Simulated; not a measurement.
# VF6Cs2, PBE0: a self-consistent calculation at fixed positions

Program: an electronic-structure code (development build), plane waves with its own PAW datasets. The cell is a known structure type with other elements put in, at an estimated volume. It was generated, and needn't be a real material.

## Input

Lengths are in Å, energies in eV and positions fractional. Keys for the starting density, mixing and convergence are left out.

```yaml
crystal:
  lattice:
    - [3.017127, 5.225814, 0.0]
    - [-3.017127, 5.225814, 0.0]
    - [0.0, 0.0, 4.771622]
  atoms:
    - { symbol: V, position: [0.0, 0.0, 0.0] }
    - { symbol: F, position: [0.156, 0.688, 0.202] }
    - { symbol: F, position: [0.156, 0.156, 0.202] }
    - { symbol: F, position: [0.688, 0.156, 0.202] }
    - { symbol: F, position: [0.844, 0.312, 0.798] }
    - { symbol: F, position: [0.312, 0.844, 0.798] }
    - { symbol: F, position: [0.844, 0.844, 0.798] }
    - { symbol: Cs, position: [0.33333, 0.33334, 0.669] }
    - { symbol: Cs, position: [0.66667, 0.66666, 0.331] }
kpoints:
  mp_grid: { grid: [2, 2, 3], shift: [0, 0, 0] }
magnetization:
  spin_polarized: false
scf:
  occupations: { method: fermi_dirac }
hamiltonian:
  pseudopotentials: { kind: paw }
  xc: pbe0
basis:
  ecutwfc: 420
```

## Result

The hybrid ran on the mesh above. Its free energy and density were then corrected to a 4×4×4 mesh, by adding the change that a PBE run showed between the two meshes.

- Free energy: -19119.1118 eV per cell, -2124.3458 eV per atom (its zero depends on the PAW datasets)
- Valence electrons: 73
- k-points at the start of the run: 4
- Spin: not polarised

Electrons near each atom are the smooth valence density's integral over a sphere (radii in Å: V 1.40, F 0.96, Cs 1.40). The spheres may overlap, only waves up to 11 Å⁻¹ are summed, and the values aren't ionic charges.

| Atom | Electrons |
|---|---|
| V 1 | 13.21 |
| F 2 | 6.74 |
| F 3 | 6.74 |
| F 4 | 6.74 |
| F 5 | 6.74 |
| F 6 | 6.74 |
| F 7 | 6.74 |
| Cs 8 | 6.72 |
| Cs 9 | 6.72 |

Long-wave Fourier components of the smooth valence density, as the integral over the cell of the density times exp(-iG·r), in electrons:

| h k l | d, Å | Re | Im |
|---|---|---|---|
| 0 1 0 | 5.226 | 14.1 | 0.00 |
| 1 0 0 | 5.226 | 14.1 | 0.00 |
| 1 1 0 | 5.226 | 14.1 | 0.00 |
| 0 0 1 | 4.772 | 16.2 | 0.00 |
| 0 1 1 | 3.524 | 11.0 | 0.00 |
| 0 1 -1 | 3.524 | 15.6 | 0.00 |
| 1 0 1 | 3.524 | 11.0 | 0.00 |
| 1 0 -1 | 3.524 | 15.6 | 0.00 |
| 1 1 1 | 3.524 | 15.6 | 0.00 |
| 1 1 -1 | 3.524 | 11.0 | 0.00 |
| 1 2 0 | 3.017 | 3.52 | 0.00 |
| 1 -1 0 | 3.017 | 3.52 | 0.00 |
| 2 1 0 | 3.017 | 3.52 | 0.00 |
| 0 2 0 | 2.613 | -9.77 | 0.00 |

This state isn't known to be the ground state.
